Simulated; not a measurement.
# In2Cd2Na4, a composed functional: a self-consistent calculation at fixed positions

Program: an electronic-structure code (development build), plane waves with its own PAW datasets. The cell is a known structure type with other elements put in, at an estimated volume. It was generated, and needn't be a real material.

## Input

Lengths are in Å, energies in eV and positions fractional. Keys for the starting density, mixing and convergence are left out.

```yaml
crystal:
  lattice:
    - [4.988088, 4.026306, 0.0]
    - [4.988088, -4.026306, 0.0]
    - [0.0, 0.0, -5.969295]
  atoms:
    - { symbol: In, position: [0.76858, 0.23142, 0.75] }
    - { symbol: In, position: [0.23142, 0.76858, 0.25] }
    - { symbol: Cd, position: [0.5, 0.5, 0.0] }
    - { symbol: Cd, position: [0.5, 0.5, 0.5] }
    - { symbol: Na, position: [0.31534, 0.03424, 0.75] }
    - { symbol: Na, position: [0.68466, 0.96576, 0.25] }
    - { symbol: Na, position: [0.03424, 0.31534, 0.25] }
    - { symbol: Na, position: [0.96576, 0.68466, 0.75] }
kpoints:
  mp_grid: { grid: [3, 3, 3], shift: [0.5, 0.5, 0.0] }
magnetization:
  spin_polarized: false
scf:
  occupations: { method: fermi_dirac }
  lower_state_search: "off"
hamiltonian:
  pseudopotentials: { kind: paw }
  xc:
    exchange: { pbe: { weight: 1.0, kappa: 1.021, mu: 0.2768 } }
    correlation: pbesol
basis:
  ecutwfc: 420
```

## Result

- Free energy: -33930.6725 eV per cell, -4241.3341 eV per atom (its zero depends on the PAW datasets)
- Energy extrapolated to zero smearing: -33930.6045 eV per cell
- Valence electrons: 102
- k-points at the start of the run: 8
- Spin: not polarised

Electrons near each atom are the smooth valence density's integral over a sphere (radii in Å: In 1.40, Cd 1.40, Na 1.40). The spheres may overlap, only waves up to 11 Å⁻¹ are summed, and the values aren't ionic charges.

| Atom | Electrons |
|---|---|
| In 1 | 11.54 |
| In 2 | 11.54 |
| Cd 3 | 18.86 |
| Cd 4 | 18.86 |
| Na 5 | 8.21 |
| Na 6 | 8.21 |
| Na 7 | 8.21 |
| Na 8 | 8.21 |

Long-wave Fourier components of the smooth valence density, as its integral over the cell times exp(-iG·r), in electrons:

| h k l | d, Å | Re | Im |
|---|---|---|---|
| 0 1 0 | 6.266 | -24.0 | 0.00 |
| 1 0 0 | 6.266 | -24.0 | 0.00 |
| 1 1 0 | 4.988 | 36.9 | 0.00 |
| 0 1 1 | 4.322 | 8.88 | 0.00 |
| 0 1 -1 | 4.322 | -8.88 | 0.00 |
| 1 0 1 | 4.322 | -8.88 | 0.00 |
| 1 0 -1 | 4.322 | 8.88 | 0.00 |
| 1 -1 0 | 4.026 | 7.61 | 0.00 |
| 1 -1 1 | 3.338 | 23.3 | 0.00 |
| 1 -1 -1 | 3.338 | -23.3 | 0.00 |
| 0 2 0 | 3.133 | 15.6 | 0.00 |
| 2 0 0 | 3.133 | 15.6 | 0.00 |
| 1 2 0 | 3.074 | -42.3 | 0.00 |
| 2 1 0 | 3.074 | -42.3 | 0.00 |

This state isn't known to be the ground state.
